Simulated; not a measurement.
# Re4Zr2, a composed functional: a self-consistent calculation at fixed positions

Program: an electronic-structure code (development build), plane waves with its own PAW datasets. The cell is a known structure type with other elements put in, at an estimated volume. It was generated, and needn't be a real material.

## Input

Lengths are in Å, energies in eV and positions fractional. Keys for the starting density, mixing and convergence are left out.

```yaml
crystal:
  lattice:
    - [3.541671, 0.0, 0.0]
    - [1.770836, -6.998196, 0.0]
    - [0.0, 0.0, -3.514847]
  atoms:
    - { symbol: Re, position: [0.75, 0.5, 0.75] }
    - { symbol: Re, position: [0.25, 0.5, 0.25] }
    - { symbol: Zr, position: [0.106, 0.788, 0.75] }
    - { symbol: Zr, position: [0.894, 0.212, 0.25] }
    - { symbol: Re, position: [0.441, 0.118, 0.75] }
    - { symbol: Re, position: [0.559, 0.882, 0.25] }
kpoints:
  mp_grid: { grid: [3, 2, 3], shift: [0, 0, 0] }
magnetization:
  spin_polarized: false
scf:
  occupations: { method: fermi_dirac, width: 0.0388 }
hamiltonian:
  pseudopotentials: { kind: paw }
  xc: { preset: r2scan0, exx: 0.248 }
basis:
  ecutwfc: 500
```

## Result

The hybrid ran on the mesh above. Its free energy and density were then corrected to a 5×3×5 mesh, by adding the change that an r2SCAN run showed between the two meshes.

- Free energy: -51888.8207 eV per cell, -8648.1368 eV per atom (its zero depends on the PAW datasets)
- Valence electrons: 84
- k-points at the start of the run: 8
- Spin: not polarised

Electrons near each atom are the smooth valence density's integral over a sphere (radii in Å: Re 1.40, Zr 1.40). The spheres may overlap, only waves up to 11 Å⁻¹ are summed, and the values aren't ionic charges.

| Atom | Electrons |
|---|---|
| Re 1 | 14.39 |
| Re 2 | 14.39 |
| Zr 3 | 10.94 |
| Zr 4 | 10.94 |
| Re 5 | 14.42 |
| Re 6 | 14.42 |

Long-wave Fourier components of the smooth valence density, as its integral over the cell times exp(-iG·r), in electrons:

| h k l | d, Å | Re | Im |
|---|---|---|---|
| 0 1 0 | 6.998 | -2.05 | 0.00 |
| 0 2 0 | 3.499 | 8.37 | 0.00 |
| 1 1 0 | 3.433 | -6.67 | 0.00 |
| 1 0 0 | 3.433 | -6.67 | 0.00 |
| 0 1 1 | 3.141 | -0.57 | 0.00 |
| 0 1 -1 | 3.141 | 0.57 | 0.00 |
| 1 2 0 | 2.821 | -11.6 | 0.00 |
| 1 -1 0 | 2.821 | -11.6 | 0.00 |
| 0 2 1 | 2.480 | 8.83 | 0.00 |
| 0 2 -1 | 2.480 | -8.83 | 0.00 |
| 1 0 1 | 2.456 | -2.65 | 0.00 |
| 1 0 -1 | 2.456 | 2.65 | 0.00 |
| 1 1 1 | 2.456 | 2.65 | 0.00 |
| 1 1 -1 | 2.456 | -2.65 | 0.00 |

This state isn't known to be the ground state.
